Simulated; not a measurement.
# Rh3BGd, r2SCAN: a self-consistent calculation at fixed positions

Program: an electronic-structure code (development build), plane waves with its own PAW datasets. The cell is disordered. It was generated, and needn't be a real material.

## Input

Lengths are in Å, energies in eV and positions fractional. Keys for the starting density, mixing and convergence are left out.

```yaml
crystal:
  lattice:
    - [4.633114, -0.349985, -0.109223]
    - [1.054266, 3.367278, -0.003361]
    - [0.72885, -0.651804, 4.616566]
  atoms:
    - { symbol: Rh, position: [0.106425, 0.602965, 0.645425] }
    - { symbol: Rh, position: [0.079574, 0.096701, 0.269045] }
    - { symbol: Rh, position: [0.728714, 0.402154, 0.970386] }
    - { symbol: B, position: [0.229712, 0.525443, 0.050529] }
    - { symbol: Gd, position: [0.564472, 0.957809, 0.542463] }
kpoints:
  mp_grid: { grid: [4, 5, 4], shift: [0.0, 0.5, 0.0] }
magnetization:
  spin_polarized: false
scf:
  occupations: { method: fermi_dirac }
  lower_state_search: standard
hamiltonian:
  pseudopotentials: { kind: paw }
  xc: r2scan
basis:
  ecutwfc: 500
```

## Result

- Free energy: -28740.8659 eV per cell, -5748.1732 eV per atom (its zero depends on the PAW datasets)
- Energy extrapolated to zero smearing: -28740.7527 eV per cell
- Valence electrons: 72
- k-points at the start of the run: 42
- Spin: not polarised

Electrons near each atom are the smooth valence density's integral over a sphere (radii in Å: Rh 1.40, B 1.15, Gd 1.40). The spheres may overlap, only waves up to 11 Å⁻¹ are summed, and the values aren't ionic charges.

| Atom | Electrons |
|---|---|
| Rh 1 | 16.75 |
| Rh 2 | 16.79 |
| Rh 3 | 16.47 |
| B 4 | 2.96 |
| Gd 5 | 16.17 |

Long-wave Fourier components of the smooth valence density, as its integral over the cell times exp(-iG·r), in electrons:

| h k l | d, Å | Re | Im |
|---|---|---|---|
| 0 0 1 | 4.636 | -7.87 | 2.82 |
| 1 0 0 | 4.465 | 8.55 | 1.83 |
| 1 0 1 | 3.521 | -1.70 | 4.67 |
| 0 1 0 | 3.411 | 0.28 | -3.16 |
| 1 1 0 | 3.095 | -1.00 | -4.34 |
| 1 0 -1 | 2.978 | 5.06 | 15.3 |
| 0 1 -1 | 2.925 | -4.69 | 2.30 |
| 0 1 1 | 2.599 | -22.8 | -22.6 |
| 1 1 1 | 2.578 | 1.69 | -18.6 |
| 1 1 -1 | 2.570 | 30.0 | -4.28 |
| 1 -1 0 | 2.441 | -11.0 | -0.43 |
| 1 -1 1 | 2.339 | 7.26 | -28.8 |
| 0 0 2 | 2.318 | 5.14 | -7.64 |
| 2 0 0 | 2.232 | 2.99 | -21.9 |

This state isn't known to be the ground state.
